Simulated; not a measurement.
# Cs2I2Ag2BeCl, PBE: a self-consistent calculation at fixed positions

Program: an electronic-structure code (development build), plane waves with its own PAW datasets. The cell is a crystal's, with a point defect. It was generated, and needn't be a real material.

## Input

Lengths are in Å, energies in eV and positions fractional. Keys for the starting density, mixing and convergence are left out.

```yaml
crystal:
  lattice:
    - [4.581529, -0.007763, 0.062316]
    - [2.303348, -7.693738, 0.069234]
    - [-0.098525, 0.037141, -7.633001]
  atoms:
    - { symbol: Cs, position: [0.380204, 0.207376, 0.243178] }
    - { symbol: Cs, position: [0.606149, 0.791701, 0.759479] }
    - { symbol: I, position: [0.305534, 0.420719, 0.726755] }
    - { symbol: I, position: [0.709811, 0.600088, 0.254284] }
    - { symbol: Ag, position: [0.90009, 0.223027, 0.752503] }
    - { symbol: Ag, position: [0.162239, 0.753832, 0.254398] }
    - { symbol: Be, position: [0.976716, 0.002795, 0.483847] }
    - { symbol: Cl, position: [0.02867, 0.01053, 0.98803] }
kpoints:
  mp_grid: { grid: [4, 3, 3], shift: [0.5, 0.0, 0.5] }
magnetization:
  spin_polarized: false
scf:
  occupations: { method: fermi_dirac }
  lower_state_search: "off"
hamiltonian:
  pseudopotentials: { kind: paw }
  xc: pbe
basis:
  ecutwfc: 420
```

## Result

- Free energy: -42723.3300 eV per cell, -5340.4162 eV per atom (its zero depends on the PAW datasets)
- Energy extrapolated to zero smearing: -42723.2791 eV per cell
- Valence electrons: 99
- k-points at the start of the run: 18
- Spin: not polarised

Electrons near each atom are the smooth valence density's integral over a sphere (radii in Å: Cs 1.40, I 1.40, Ag 1.40, Be 1.31, Cl 1.28). The spheres may overlap, only waves up to 11 Å⁻¹ are summed, and the values aren't ionic charges.

| Atom | Electrons |
|---|---|
| Cs 1 | 6.70 |
| Cs 2 | 6.70 |
| I 3 | 15.15 |
| I 4 | 15.23 |
| Ag 5 | 18.07 |
| Ag 6 | 18.16 |
| Be 7 | 1.32 |
| Cl 8 | 6.26 |

Long-wave Fourier components of the smooth valence density, as its integral over the cell times exp(-iG·r), in electrons:

| h k l | d, Å | Re | Im |
|---|---|---|---|
| 0 1 0 | 7.690 | -11.0 | 1.51 |
| 0 0 1 | 7.631 | 2.54 | 0.19 |
| 0 1 -1 | 5.443 | -29.5 | -1.95 |
| 0 1 1 | 5.390 | 42.9 | 1.57 |
| 1 1 0 | 4.394 | 15.3 | -3.77 |
| 1 0 0 | 4.386 | 11.3 | -4.84 |
| 1 1 -1 | 3.855 | 3.96 | -4.10 |
| 0 2 0 | 3.845 | -20.2 | -6.20 |
| 1 0 -1 | 3.840 | 7.66 | -2.20 |
| 0 0 2 | 3.815 | -56.1 | -0.57 |
| 1 0 1 | 3.766 | 0.29 | 3.98 |
| 1 1 1 | 3.762 | 2.79 | -2.10 |
| 0 2 -1 | 3.447 | 21.0 | -5.25 |
| 0 1 -2 | 3.431 | 21.7 | -5.16 |

This state isn't known to be the ground state.
